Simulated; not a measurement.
# La, PBE: a self-consistent calculation at fixed positions

Program: an electronic-structure code (development build), plane waves with its own PAW datasets. The cell is a known structure type with other elements put in, at an estimated volume. It was generated, and needn't be a real material.

## Input

Lengths are in Å, energies in eV and positions fractional. Keys for the starting density, mixing and convergence are left out.

```yaml
crystal:
  lattice:
    - [-2.095213, 2.095213, 2.095213]
    - [2.095213, -2.095213, 2.095213]
    - [2.095213, 2.095213, -2.095213]
  atoms:
    - { symbol: La, position: [0.0, 0.0, 0.0] }
kpoints:
  mp_grid: { grid: [6, 6, 6], shift: [0.0, 0.0, 0.0] }
magnetization:
  spin_polarized: false
scf:
  occupations: { method: fermi_dirac }
  lower_state_search: "off"
hamiltonian:
  pseudopotentials: { kind: paw }
  xc: pbe
basis:
  ecutwfc: 420
```

## Result

- Free energy: -6249.9930 eV per cell, -6249.9930 eV per atom (its zero depends on the PAW datasets)
- Energy extrapolated to zero smearing: -6249.9454 eV per cell
- Valence electrons: 11
- k-points at the start of the run: 16
- Spin: not polarised

Electrons near each atom are the smooth valence density's integral over a sphere (radii in Å: La 1.40). The spheres may overlap, only waves up to 11 Å⁻¹ are summed, and the values aren't ionic charges.

| Atom | Electrons |
|---|---|
| La 1 | 8.27 |

Long-wave Fourier components of the smooth valence density, as its integral over the cell times exp(-iG·r), in electrons:

| h k l | d, Å | Re | Im |
|---|---|---|---|
| 0 0 1 | 2.963 | 3.85 | 0.00 |
| 0 1 0 | 2.963 | 3.85 | 0.00 |
| 0 1 -1 | 2.963 | 3.85 | 0.00 |
| 1 0 0 | 2.963 | 3.85 | 0.00 |
| 1 0 -1 | 2.963 | 3.85 | 0.00 |
| 1 -1 0 | 2.963 | 3.85 | 0.00 |
| 1 1 -1 | 2.095 | 1.73 | 0.00 |
| 1 -1 1 | 2.095 | 1.73 | 0.00 |
| 1 -1 -1 | 2.095 | 1.73 | 0.00 |
| 0 1 1 | 1.711 | 0.61 | 0.00 |
| 0 1 -2 | 1.711 | 0.61 | 0.00 |
| 0 2 -1 | 1.711 | 0.61 | 0.00 |
| 1 0 1 | 1.711 | 0.61 | 0.00 |
| 1 0 -2 | 1.711 | 0.61 | 0.00 |

This state isn't known to be the ground state.
